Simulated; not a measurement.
# MnTaF6, r2SCAN: a self-consistent calculation at fixed positions

Program: an electronic-structure code (development build), plane waves with its own PAW datasets. The cell is a known structure type with other elements put in, then strained and with its atoms displaced. It was generated, and needn't be a real material.

## Input

Lengths are in Å, energies in eV and positions fractional. Keys for the starting density, mixing and convergence are left out.

```yaml
crystal:
  lattice:
    - [5.374435, -0.003358, -0.002504]
    - [-2.690126, 4.656124, -0.000234]
    - [-0.000293, -3.104489, 4.79317]
  atoms:
    - { symbol: Mn, position: [0.502451, 0.987858, 0.496223] }
    - { symbol: Ta, position: [0.011963, 0.001191, 0.998557] }
    - { symbol: F, position: [0.344692, 0.497549, 0.251216] }
    - { symbol: F, position: [0.763582, 0.105556, 0.233375] }
    - { symbol: F, position: [0.121699, 0.888897, 0.234481] }
    - { symbol: F, position: [0.647277, 0.525787, 0.778179] }
    - { symbol: F, position: [0.242241, 0.909639, 0.761971] }
    - { symbol: F, position: [0.865944, 0.077333, 0.747585] }
kpoints:
  mp_grid: { grid: [4, 5, 4], shift: [0.5, 0.0, 0.0] }
magnetization:
  spin_polarized: false
scf:
  occupations: { method: fermi_dirac, width: 0.0463 }
  lower_state_search: "off"
hamiltonian:
  pseudopotentials: { kind: paw }
  xc: r2scan
basis:
  ecutwfc: 500
```

## Result

- Free energy: -18710.6697 eV per cell, -2338.8337 eV per atom (its zero depends on the PAW datasets)
- Energy extrapolated to zero smearing: -18710.6689 eV per cell
- Valence electrons: 70
- k-points at the start of the run: 40
- Spin: not polarised

Electrons near each atom are the smooth valence density's integral over a sphere (radii in Å: Mn 1.40, Ta 1.40, F 0.96). The spheres may overlap, only waves up to 11 Å⁻¹ are summed, and the values aren't ionic charges.

| Atom | Electrons |
|---|---|
| Mn 1 | 14.28 |
| Ta 2 | 11.85 |
| F 3 | 6.77 |
| F 4 | 6.76 |
| F 5 | 6.78 |
| F 6 | 6.75 |
| F 7 | 6.79 |
| F 8 | 6.78 |

Long-wave Fourier components of the smooth valence density, as its integral over the cell times exp(-iG·r), in electrons:

| h k l | d, Å | Re | Im |
|---|---|---|---|
| 0 0 1 | 4.792 | -0.67 | -0.29 |
| 1 -1 0 | 4.431 | 0.31 | 1.04 |
| 0 1 -1 | 4.429 | -1.90 | -1.60 |
| 1 0 0 | 4.425 | -1.31 | -0.27 |
| 1 -1 1 | 3.908 | 27.6 | -0.62 |
| 1 0 -1 | 3.907 | 26.1 | 0.21 |
| 0 1 0 | 3.906 | 27.6 | 2.33 |
| 1 -1 -1 | 2.846 | 9.62 | -4.52 |
| 0 1 -2 | 2.846 | 9.93 | 1.97 |
| 1 0 1 | 2.843 | 10.3 | -0.43 |
| 1 -2 1 | 2.689 | 1.24 | -0.90 |
| 2 -1 0 | 2.687 | 2.61 | -1.49 |
| 1 1 -1 | 2.686 | 2.22 | 0.30 |
| 1 0 -2 | 2.447 | -5.91 | 2.08 |

This state isn't known to be the ground state.
